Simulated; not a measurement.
# Mn4Si4Th2, r2SCAN: a self-consistent calculation at fixed positions

Program: an electronic-structure code (development build), plane waves with its own PAW datasets. The cell is a known structure type with other elements put in, at an estimated volume. It was generated, and needn't be a real material.

## Input

Lengths are in Å, energies in eV and positions fractional. Keys for the starting density, mixing and convergence are left out.

```yaml
crystal:
  lattice:
    - [0.0, 8.412172, 0.0]
    - [4.206086, 0.0, 0.0]
    - [2.103043, 2.103043, -4.887775]
  atoms:
    - { symbol: Mn, position: [0.375, 0.25, 0.5], spin: 4.5 }
    - { symbol: Mn, position: [0.875, 0.25, 0.5], spin: -4.5 }
    - { symbol: Mn, position: [0.125, 0.75, 0.5], spin: -4.5 }
    - { symbol: Mn, position: [0.625, 0.75, 0.5], spin: 4.5 }
    - { symbol: Si, position: [0.1875, 0.375, 0.25] }
    - { symbol: Si, position: [0.6875, 0.375, 0.25] }
    - { symbol: Si, position: [0.3125, 0.625, 0.75] }
    - { symbol: Si, position: [0.8125, 0.625, 0.75] }
    - { symbol: Th, position: [0.0, 0.0, 0.0] }
    - { symbol: Th, position: [0.5, 0.0, 0.0] }
kpoints:
  mp_grid: { grid: [3, 5, 4], shift: [0.0, 0.5, 0.0] }
magnetization:
  spin_polarized: true
scf:
  occupations: { method: gaussian, width: 0.0182 }
hamiltonian:
  pseudopotentials: { kind: paw }
  xc: r2scan
basis:
  ecutwfc: 500
```

## Result

- Free energy: -44667.1602 eV per cell, -4466.7160 eV per atom (its zero depends on the PAW datasets)
- Energy extrapolated to zero smearing: -44667.1599 eV per cell
- Valence electrons: 100
- k-points at the start of the run: 31
- Spin: collinear
- Total spin moment of the cell: about 0.0 μB

Electrons near each atom are the smooth valence density's integral over a sphere (radii in Å: Mn 1.40, Si 1.40, Th 1.40). The spheres may overlap, only waves up to 11 Å⁻¹ are summed, and the values aren't ionic charges. The spin moments are the program's own, from other spheres that don't overlap.

| Atom | Electrons | Spin moment, μB |
|---|---|---|
| Mn 1 | 14.64 | 3.08 |
| Mn 2 | 14.64 | -3.08 |
| Mn 3 | 14.64 | -3.08 |
| Mn 4 | 14.64 | 3.08 |
| Si 5 | 3.74 | 0.03 |
| Si 6 | 3.74 | -0.03 |
| Si 7 | 3.74 | -0.03 |
| Si 8 | 3.74 | 0.03 |
| Th 9 | 8.51 | 0.04 |
| Th 10 | 8.51 | -0.04 |

Long-wave Fourier components of the smooth valence density, as its integral over the cell times exp(-iG·r), in electrons:

| h k l | d, Å | Re | Im |
|---|---|---|---|
| 0 0 1 | 4.888 | -36.5 | 0.00 |
| 0 1 0 | 3.864 | 6.18 | 0.00 |
| 2 0 0 | 3.864 | 6.24 | 0.00 |
| 0 1 1 | 3.864 | 6.18 | 0.00 |
| 2 0 1 | 3.864 | 6.15 | 0.00 |
| 2 1 1 | 2.974 | -29.8 | 0.00 |
| 2 -1 0 | 2.974 | -29.8 | 0.00 |
| 0 1 -1 | 2.576 | 7.01 | 0.00 |
| 2 0 -1 | 2.576 | 6.90 | 0.00 |
| 0 1 2 | 2.576 | 7.01 | 0.00 |
| 2 0 2 | 2.576 | 7.13 | 0.00 |
| 2 1 0 | 2.541 | 42.0 | 0.00 |
| 2 1 2 | 2.541 | 42.0 | 0.00 |
| 2 -1 1 | 2.541 | 42.0 | 0.00 |

This state isn't known to be the ground state.
